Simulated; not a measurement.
# S5Ir2Li5, PBE: a self-consistent calculation at fixed positions

Program: an electronic-structure code (development build), plane waves with its own PAW datasets. The cell is a known structure type with other elements put in, at an estimated volume. It was generated, and needn't be a real material.

## Input

Lengths are in Å, energies in eV and positions fractional. Keys for the starting density, mixing and convergence are left out.

```yaml
crystal:
  lattice:
    - [0.0, 0.0, 5.75724606]
    - [4.23326907, -4.23326907, 2.87862253]
    - [4.23326907, 4.23326907, -2.87862253]
  atoms:
    - { symbol: S, position: [0.0, 0.3101, 0.3101] }
    - { symbol: S, position: [0.3101, 0.6899, 0.3101] }
    - { symbol: S, position: [0.0, 0.6899, 0.6899] }
    - { symbol: S, position: [0.6899, 0.3101, 0.6899] }
    - { symbol: Ir, position: [0.733, 0.5, 0.5], spin: 1.0 }
    - { symbol: Ir, position: [0.233, 0.5, 0.5], spin: 1.0 }
    - { symbol: S, position: [0.506, 0.0, 0.0] }
    - { symbol: Li, position: [0.971, 0.0, 0.0] }
    - { symbol: Li, position: [0.5203, 0.0, 0.4166] }
    - { symbol: Li, position: [0.5203, 0.5834, 0.0] }
    - { symbol: Li, position: [0.1037, 0.0, 0.5834] }
    - { symbol: Li, position: [0.1037, 0.4166, 0.0] }
kpoints:
  mp_grid: { grid: [4, 3, 3], shift: [0.0, 0.5, 0.5] }
magnetization:
  spin_polarized: true
scf:
  occupations: { method: fermi_dirac }
hamiltonian:
  pseudopotentials: { kind: paw }
  xc: pbe
basis:
  ecutwfc: 420
```

## Result

- Free energy: -29409.9700 eV per cell, -2450.8308 eV per atom (its zero depends on the PAW datasets)
- Energy extrapolated to zero smearing: -29409.8993 eV per cell
- Valence electrons: 79
- k-points at the start of the run: 14
- Spin: collinear, with every site's spin moment under 0.01 μB

Electrons near each atom are the smooth valence density's integral over a sphere (radii in Å: S 1.32, Ir 1.40, Li 1.40). The spheres may overlap, only waves up to 11 Å⁻¹ are summed, and the values aren't ionic charges.

| Atom | Electrons |
|---|---|
| S 1 | 5.90 |
| S 2 | 5.90 |
| S 3 | 5.90 |
| S 4 | 5.90 |
| Ir 5 | 16.80 |
| Ir 6 | 16.80 |
| S 7 | 5.18 |
| Li 8 | 2.58 |
| Li 9 | 2.59 |
| Li 10 | 2.59 |
| Li 11 | 2.59 |
| Li 12 | 2.59 |

Long-wave Fourier components of the smooth valence density, as its integral over the cell times exp(-iG·r), in electrons:

| h k l | d, Å | Re | Im |
|---|---|---|---|
| 0 0 1 | 5.987 | -28.2 | 0.00 |
| 0 1 0 | 5.987 | -28.2 | 0.00 |
| 1 1 -1 | 4.761 | 2.26 | -1.60 |
| 1 0 0 | 4.761 | 2.26 | -1.60 |
| 1 0 -1 | 4.761 | 2.26 | -1.60 |
| 1 1 0 | 4.761 | 2.26 | -1.60 |
| 0 1 -1 | 4.233 | 26.5 | 0.00 |
| 0 1 1 | 4.233 | 26.5 | 0.00 |
| 1 0 -2 | 3.163 | -6.75 | 2.01 |
| 1 1 1 | 3.163 | -6.75 | 2.01 |
| 1 1 -2 | 3.163 | -6.75 | 2.01 |
| 1 2 -1 | 3.163 | -6.75 | 2.01 |
| 1 0 1 | 3.163 | -6.75 | 2.01 |
| 1 2 0 | 3.163 | -6.75 | 2.01 |

This state isn't known to be the ground state.
